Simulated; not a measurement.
# Si2CaO2, PBE: a self-consistent calculation at fixed positions

Program: an electronic-structure code (development build), plane waves with its own PAW datasets. The cell is a known structure type with other elements put in, then strained and with its atoms displaced. It was generated, and needn't be a real material.

## Input

Lengths are in Å, energies in eV and positions fractional. Keys for the starting density, mixing and convergence are left out.

```yaml
crystal:
  lattice:
    - [-0.122209, 3.908108, 0.181288]
    - [3.86619, -0.122209, 0.020839]
    - [1.846199, 1.668583, -4.591398]
  atoms:
    - { symbol: Si, position: [0.330114, 0.349838, 0.275105] }
    - { symbol: Si, position: [0.568866, 0.654223, 0.77034] }
    - { symbol: Ca, position: [0.044837, 0.990375, 0.979564] }
    - { symbol: O, position: [0.741459, 0.235626, 0.486504] }
    - { symbol: O, position: [0.303356, 0.728549, 0.496285] }
kpoints:
  mp_grid: { grid: [5, 5, 4], shift: [0.5, 0.0, 0.5] }
magnetization:
  spin_polarized: false
scf:
  occupations: { method: fermi_dirac }
  lower_state_search: "off"
hamiltonian:
  pseudopotentials: { kind: paw }
  xc: pbe
basis:
  ecutwfc: 420
```

## Result

- Free energy: -4221.0800 eV per cell, -844.2160 eV per atom (its zero depends on the PAW datasets)
- Energy extrapolated to zero smearing: -4221.0464 eV per cell
- Valence electrons: 30
- k-points at the start of the run: 50
- Spin: not polarised

Electrons near each atom are the smooth valence density's integral over a sphere (radii in Å: Si 1.40, Ca 1.40, O 0.95). The spheres may overlap, only waves up to 11 Å⁻¹ are summed, and the values aren't ionic charges.

| Atom | Electrons |
|---|---|
| Si 1 | 3.27 |
| Si 2 | 3.48 |
| Ca 3 | 8.62 |
| O 4 | 5.53 |
| O 5 | 5.58 |

Long-wave Fourier components of the smooth valence density, as its integral over the cell times exp(-iG·r), in electrons:

| h k l | d, Å | Re | Im |
|---|---|---|---|
| 0 0 1 | 4.677 | -3.00 | 0.44 |
| 1 0 0 | 3.718 | 2.07 | -2.28 |
| 0 1 0 | 3.588 | 4.31 | 0.43 |
| 0 1 1 | 3.549 | 3.65 | 1.52 |
| 1 0 1 | 3.476 | 6.21 | -1.56 |
| 1 -1 0 | 2.831 | -1.62 | 0.85 |
| 1 1 1 | 2.656 | -1.76 | -0.46 |
| 1 0 -1 | 2.553 | 6.34 | -1.99 |
| 1 -1 -1 | 2.486 | 11.6 | -4.25 |
| 0 1 -1 | 2.444 | 5.71 | -0.14 |
| 0 1 2 | 2.408 | 4.85 | 1.45 |
| 1 1 0 | 2.388 | 11.6 | -1.22 |
| 1 -1 1 | 2.362 | 11.4 | -2.35 |
| 0 0 2 | 2.338 | 11.0 | 2.13 |

This state isn't known to be the ground state.
